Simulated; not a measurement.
# Ge2Zr2Se2, PBE: a self-consistent calculation at fixed positions

Program: an electronic-structure code (development build), plane waves with its own PAW datasets. The cell is a known structure type with other elements put in, then strained and with its atoms displaced. It was generated, and needn't be a real material.

## Input

Lengths are in Å, energies in eV and positions fractional. Keys for the starting density, mixing and convergence are left out.

```yaml
crystal:
  lattice:
    - [3.677086, -0.004593, 0.090434]
    - [-0.004593, 3.667963, -0.036089]
    - [0.201946, -0.080589, 8.490649]
  atoms:
    - { symbol: Ge, position: [0.013171, 0.981068, 0.008689] }
    - { symbol: Ge, position: [0.512628, 0.525803, 0.00777] }
    - { symbol: Zr, position: [0.021851, 0.537257, 0.265002] }
    - { symbol: Zr, position: [0.506038, 0.992138, 0.730511] }
    - { symbol: Se, position: [0.973952, 0.499392, 0.631184] }
    - { symbol: Se, position: [0.495048, 0.007409, 0.355954] }
kpoints:
  mp_grid: { grid: [5, 5, 2], shift: [0.0, 0.0, 0.5] }
magnetization:
  spin_polarized: false
scf:
  occupations: { method: fermi_dirac }
  lower_state_search: "off"
hamiltonian:
  pseudopotentials: { kind: paw }
  xc: pbe
basis:
  ecutwfc: 420
```

## Result

- Free energy: -27901.3906 eV per cell, -4650.2318 eV per atom (its zero depends on the PAW datasets)
- Energy extrapolated to zero smearing: -27901.3526 eV per cell
- Valence electrons: 84
- k-points at the start of the run: 25
- Spin: not polarised

Electrons near each atom are the smooth valence density's integral over a sphere (radii in Å: Ge 1.40, Zr 1.40, Se 1.40). The spheres may overlap, only waves up to 11 Å⁻¹ are summed, and the values aren't ionic charges.

| Atom | Electrons |
|---|---|
| Ge 1 | 13.21 |
| Ge 2 | 13.22 |
| Zr 3 | 10.12 |
| Zr 4 | 10.02 |
| Se 5 | 15.23 |
| Se 6 | 15.21 |

Long-wave Fourier components of the smooth valence density, as its integral over the cell times exp(-iG·r), in electrons:

| h k l | d, Å | Re | Im |
|---|---|---|---|
| 0 0 1 | 8.482 | 4.50 | -2.20 |
| 0 0 2 | 4.241 | 2.70 | -3.12 |
| 1 0 0 | 3.674 | -0.19 | 0.84 |
| 0 1 0 | 3.667 | 0.21 | 4.47 |
| 1 0 1 | 3.432 | -3.36 | 3.23 |
| 0 1 -1 | 3.390 | -0.42 | 7.81 |
| 0 1 1 | 3.343 | 1.55 | -1.72 |
| 1 0 -1 | 3.313 | 2.45 | -5.52 |
| 1 0 2 | 2.846 | 3.88 | -18.0 |
| 0 0 3 | 2.827 | 39.4 | -0.57 |
| 0 1 -2 | 2.801 | -2.20 | -17.0 |
| 0 1 2 | 2.748 | -1.12 | 19.2 |
| 1 0 -2 | 2.713 | -0.58 | 18.3 |
| 1 -1 0 | 2.598 | -11.7 | -3.42 |

This state isn't known to be the ground state.
